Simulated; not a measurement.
# Sr4Cu12P10As, a composed functional: a self-consistent calculation at fixed positions

Program: an electronic-structure code (development build), plane waves with its own PAW datasets. The cell is a crystal's, with a point defect. It was generated, and needn't be a real material.

## Input

Lengths are in Å, energies in eV and positions fractional. Keys for the starting density, mixing and convergence are left out.

```yaml
crystal:
  lattice:
    - [0.046446, 8.479845, -0.064249]
    - [4.280525, 0.023223, 0.045996]
    - [1.990929, -2.012162, -12.422195]
  atoms:
    - { symbol: Sr, position: [0.319306, 0.358597, 0.295303] }
    - { symbol: Sr, position: [0.824266, 0.35135, 0.292144] }
    - { symbol: Sr, position: [0.179146, 0.656805, 0.698954] }
    - { symbol: Sr, position: [0.672941, 0.66293, 0.70218] }
    - { symbol: Cu, position: [0.976041, 0.553589, 0.8901] }
    - { symbol: Cu, position: [0.474438, 0.558408, 0.898172] }
    - { symbol: Cu, position: [0.220497, 0.055652, 0.897478] }
    - { symbol: Cu, position: [0.723864, 0.051628, 0.899372] }
    - { symbol: Cu, position: [0.529989, 0.452247, 0.104017] }
    - { symbol: Cu, position: [0.026371, 0.448148, 0.106042] }
    - { symbol: Cu, position: [0.27767, 0.94148, 0.104281] }
    - { symbol: Cu, position: [0.776876, 0.949408, 0.103827] }
    - { symbol: Cu, position: [0.626671, 0.256309, 0.497475] }
    - { symbol: Cu, position: [0.119976, 0.261768, 0.501188] }
    - { symbol: Cu, position: [0.884205, 0.76034, 0.499842] }
    - { symbol: Cu, position: [0.37471, 0.74807, 0.499856] }
    - { symbol: P, position: [0.249717, 0.494276, 0.999043] }
    - { symbol: P, position: [0.750314, 0.500382, 0.997799] }
    - { symbol: P, position: [0.943942, 0.103372, 0.791225] }
    - { symbol: P, position: [0.450096, 0.109788, 0.792689] }
    - { symbol: P, position: [0.555494, 0.892827, 0.207936] }
    - { symbol: P, position: [0.05267, 0.86972, 0.203713] }
    - { symbol: P, position: [0.897176, 0.191282, 0.608372] }
    - { symbol: P, position: [0.400361, 0.196769, 0.605264] }
    - { symbol: P, position: [0.596537, 0.803369, 0.397757] }
    - { symbol: P, position: [0.105557, 0.789726, 0.395232] }
    - { symbol: As, position: [0.446879, 0.135414, 0.006857] }
kpoints:
  mp_grid: { grid: [2, 4, 2], shift: [0.0, 0.5, 0.5] }
magnetization:
  spin_polarized: false
scf:
  occupations: { method: cold, width: 0.1154 }
  lower_state_search: "off"
hamiltonian:
  pseudopotentials: { kind: paw }
  xc: { exchange: r2scan, correlation: pbesol }
total_charge: -2
basis:
  ecutwfc: 500
```

## Result

- Free energy: -106349.5364 eV per cell, -3938.8717 eV per atom (its zero depends on the PAW datasets)
- Energy extrapolated to zero smearing: -106349.5366 eV per cell
- Valence electrons: 335
- k-points at the start of the run: 8
- Spin: not polarised

Electrons near each atom are the smooth valence density's integral over a sphere (radii in Å: Sr 1.40, Cu 1.40, P 1.39, As 1.40). The spheres may overlap, only waves up to 11 Å⁻¹ are summed, and the values aren't ionic charges.

| Atom | Electrons |
|---|---|
| Sr 1 | 8.11 |
| Sr 2 | 8.11 |
| Sr 3 | 8.13 |
| Sr 4 | 8.11 |
| Cu 5 | 18.62 |
| Cu 6 | 19.02 |
| Cu 7 | 18.87 |
| Cu 8 | 18.68 |
| Cu 9 | 19.21 |
| Cu 10 | 18.66 |
| Cu 11 | 19.04 |
| Cu 12 | 18.67 |
| Cu 13 | 18.60 |
| Cu 14 | 18.58 |
| Cu 15 | 18.56 |
| Cu 16 | 18.63 |
| P 17 | 5.09 |
| P 18 | 4.87 |
| P 19 | 4.80 |
| P 20 | 4.81 |
| P 21 | 4.82 |
| P 22 | 4.78 |
| P 23 | 4.79 |
| P 24 | 4.80 |
| P 25 | 4.78 |
| P 26 | 4.77 |
| As 27 | 15.36 |

Long-wave Fourier components of the smooth valence density, as its integral over the cell times exp(-iG·r), in electrons:

| h k l | d, Å | Re | Im |
|---|---|---|---|
| 0 0 1 | 12.458 | 47.1 | -1.04 |
| 1 0 0 | 8.380 | -11.9 | -4.66 |
| 1 0 -1 | 7.505 | -14.5 | -4.57 |
| 1 0 1 | 6.508 | -14.0 | -2.19 |
| 0 0 2 | 6.229 | 92.8 | -2.11 |
| 1 0 -2 | 5.411 | -12.8 | -5.31 |
| 1 0 2 | 4.669 | -13.0 | -3.32 |
| 0 1 0 | 4.233 | -0.94 | -6.61 |
| 0 1 1 | 4.202 | 1.20 | -7.82 |
| 2 0 0 | 4.190 | 3.68 | 5.57 |
| 2 0 -1 | 4.169 | -0.81 | 5.73 |
| 0 0 3 | 4.153 | -82.3 | -0.88 |
| 1 0 -3 | 3.970 | -15.7 | -6.01 |
| 0 1 -1 | 3.839 | 12.7 | -9.26 |

This state isn't known to be the ground state.
